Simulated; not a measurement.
# Si4Co4Eu2, r2SCAN: a self-consistent calculation at fixed positions

Program: an electronic-structure code (development build), plane waves with its own PAW datasets. The cell is a known structure type with other elements put in, then strained and with its atoms displaced. It was generated, and needn't be a real material.

## Input

Lengths are in Å, energies in eV and positions fractional. Keys for the starting density, mixing and convergence are left out.

```yaml
crystal:
  lattice:
    - [0.000832, 4.846434, 3.140045]
    - [-0.029823, -4.830318, 3.115008]
    - [5.487445, 0.00945, -3.153249]
  atoms:
    - { symbol: Si, position: [0.717268, 0.797758, 0.248049] }
    - { symbol: Si, position: [0.063834, 0.460499, 0.263693] }
    - { symbol: Si, position: [0.318386, 0.210954, 0.746971] }
    - { symbol: Si, position: [0.946309, 0.54787, 0.749255] }
    - { symbol: Co, position: [0.745203, 0.493973, 0.985437] }
    - { symbol: Co, position: [0.00479, 0.750782, 0.503282] }
    - { symbol: Co, position: [0.236073, 0.503019, 0.010207] }
    - { symbol: Co, position: [0.009342, 0.24401, 0.475973] }
    - { symbol: Eu, position: [0.378552, 0.119527, 0.251188] }
    - { symbol: Eu, position: [0.619685, 0.877502, 0.733889] }
kpoints:
  mp_grid: { grid: [4, 4, 4], shift: [0.5, 0.5, 0.5] }
magnetization:
  spin_polarized: false
scf:
  occupations: { method: gaussian, width: 0.2203 }
  lower_state_search: standard
hamiltonian:
  pseudopotentials: { kind: paw }
  xc: r2scan
basis:
  ecutwfc: 500
```

## Result

- Free energy: -40632.5592 eV per cell, -4063.2559 eV per atom (its zero depends on the PAW datasets)
- Valence electrons: 118
- Spin: not polarised

Electrons near each atom are the smooth valence density's integral over a sphere (radii in Å: Si 1.40, Co 1.39, Eu 1.40). The spheres may overlap, only waves up to 11 Å⁻¹ are summed, and the values aren't ionic charges.

| Atom | Electrons |
|---|---|
| Si 1 | 4.03 |
| Si 2 | 4.22 |
| Si 3 | 3.94 |
| Si 4 | 3.94 |
| Co 5 | 17.39 |
| Co 6 | 17.33 |
| Co 7 | 17.20 |
| Co 8 | 17.31 |
| Eu 9 | 14.65 |
| Eu 10 | 14.66 |

Long-wave Fourier components of the smooth valence density, as its integral over the cell times exp(-iG·r), in electrons:

| h k l | d, Å | Re | Im |
|---|---|---|---|
| 0 0 1 | 5.473 | -1.73 | -1.66 |
| 1 -1 0 | 4.838 | -1.90 | -0.47 |
| 1 0 -1 | 4.753 | -10.6 | 3.27 |
| 0 1 -1 | 4.748 | -14.3 | -0.38 |
| 1 0 0 | 4.737 | 15.0 | -1.37 |
| 0 1 0 | 4.706 | -13.9 | 0.00 |
| 1 -1 1 | 3.636 | -16.1 | -1.16 |
| 1 -1 -1 | 3.613 | 11.3 | -0.74 |
| 1 1 -1 | 3.127 | 1.04 | -0.36 |
| 0 1 -2 | 3.010 | -42.9 | 2.38 |
| 1 0 -2 | 3.005 | 40.3 | -5.53 |
| 1 0 1 | 2.993 | -37.7 | -1.41 |
| 0 1 1 | 2.978 | -40.2 | -1.60 |
| 2 -1 0 | 2.780 | 11.6 | 2.88 |

This state isn't known to be the ground state.
